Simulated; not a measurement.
# SrAs3Rh6Sn, PBEsol with spin-orbit coupling: a self-consistent calculation at fixed positions

Program: an electronic-structure code (development build), plane waves with its own PAW datasets. The cell is a crystal's, with a point defect. It was generated, and needn't be a real material.

## Input

Lengths are in Å, energies in eV and positions fractional. Keys for the starting density, mixing and convergence are left out.

```yaml
crystal:
  lattice:
    - [7.266388, -0.052378, 0.081406]
    - [-3.678555, 6.549433, 0.052728]
    - [0.043141, 0.057173, 3.892396]
  atoms:
    - { symbol: Sr, position: [0.028897, 0.993054, 0.05413] }
    - { symbol: As, position: [0.790643, 0.222344, 0.487286] }
    - { symbol: As, position: [0.385977, 0.190543, 0.527872] }
    - { symbol: As, position: [0.819449, 0.648687, 0.594025] }
    - { symbol: Rh, position: [0.544994, 0.452837, 0.976449] }
    - { symbol: Rh, position: [0.932824, 0.439087, 0.974964] }
    - { symbol: Rh, position: [0.542412, 0.113608, 0.949506] }
    - { symbol: Sn, position: [0.314427, 0.646593, 0.013817] }
    - { symbol: Rh, position: [0.229979, 0.803418, 0.57315] }
    - { symbol: Rh, position: [0.556581, 0.744914, 0.50492] }
    - { symbol: Rh, position: [0.208976, 0.376101, 0.548337] }
kpoints:
  mp_grid: { grid: [3, 3, 5], shift: [0.5, 0.0, 0.5] }
magnetization:
  noncollinear: true
  spin_orbit: true
scf:
  occupations: { method: fermi_dirac, width: 0.0468 }
hamiltonian:
  pseudopotentials: { kind: paw_fr }
  xc: pbesol
basis:
  ecutwfc: 420
```

## Result

- Free energy: -61929.9221 eV per cell, -5629.9929 eV per atom (its zero depends on the PAW datasets)
- Energy extrapolated to zero smearing: -61929.9037 eV per cell
- Valence electrons: 171
- k-points at the start of the run: 23
- Spin: spinor wavefunctions, with every site's spin moment under 0.01 μB

Electrons near each atom are the smooth valence density's integral over a sphere (radii in Å: Sr 1.40, As 1.40, Rh 1.40, Sn 1.40). The spheres may overlap, only waves up to 11 Å⁻¹ are summed, and the values aren't ionic charges.

| Atom | Electrons |
|---|---|
| Sr 1 | 8.17 |
| As 2 | 14.36 |
| As 3 | 14.69 |
| As 4 | 14.40 |
| Rh 5 | 16.50 |
| Rh 6 | 16.54 |
| Rh 7 | 16.62 |
| Sn 8 | 13.04 |
| Rh 9 | 16.54 |
| Rh 10 | 16.52 |
| Rh 11 | 16.48 |

Long-wave Fourier components of the smooth valence density, as its integral over the cell times exp(-iG·r), in electrons:

| h k l | d, Å | Re | Im |
|---|---|---|---|
| 0 1 0 | 6.521 | -23.6 | -6.15 |
| 1 -1 0 | 6.386 | -15.8 | -5.17 |
| 1 0 0 | 6.307 | -21.7 | -6.25 |
| 0 0 1 | 3.890 | -16.1 | 22.5 |
| 1 -2 0 | 3.755 | -2.01 | -16.8 |
| 1 1 0 | 3.706 | -0.43 | -3.02 |
| 2 -1 0 | 3.632 | -1.27 | 0.34 |
| 0 1 1 | 3.385 | -11.9 | -14.0 |
| 1 0 1 | 3.362 | 0.26 | 4.57 |
| 1 -1 1 | 3.331 | -0.96 | -10.9 |
| 1 -1 -1 | 3.314 | -19.2 | -3.85 |
| 0 1 -1 | 3.299 | -6.90 | -2.50 |
| 1 0 -1 | 3.262 | -3.41 | 10.0 |
| 0 2 0 | 3.260 | -19.0 | -7.98 |

This state isn't known to be the ground state.
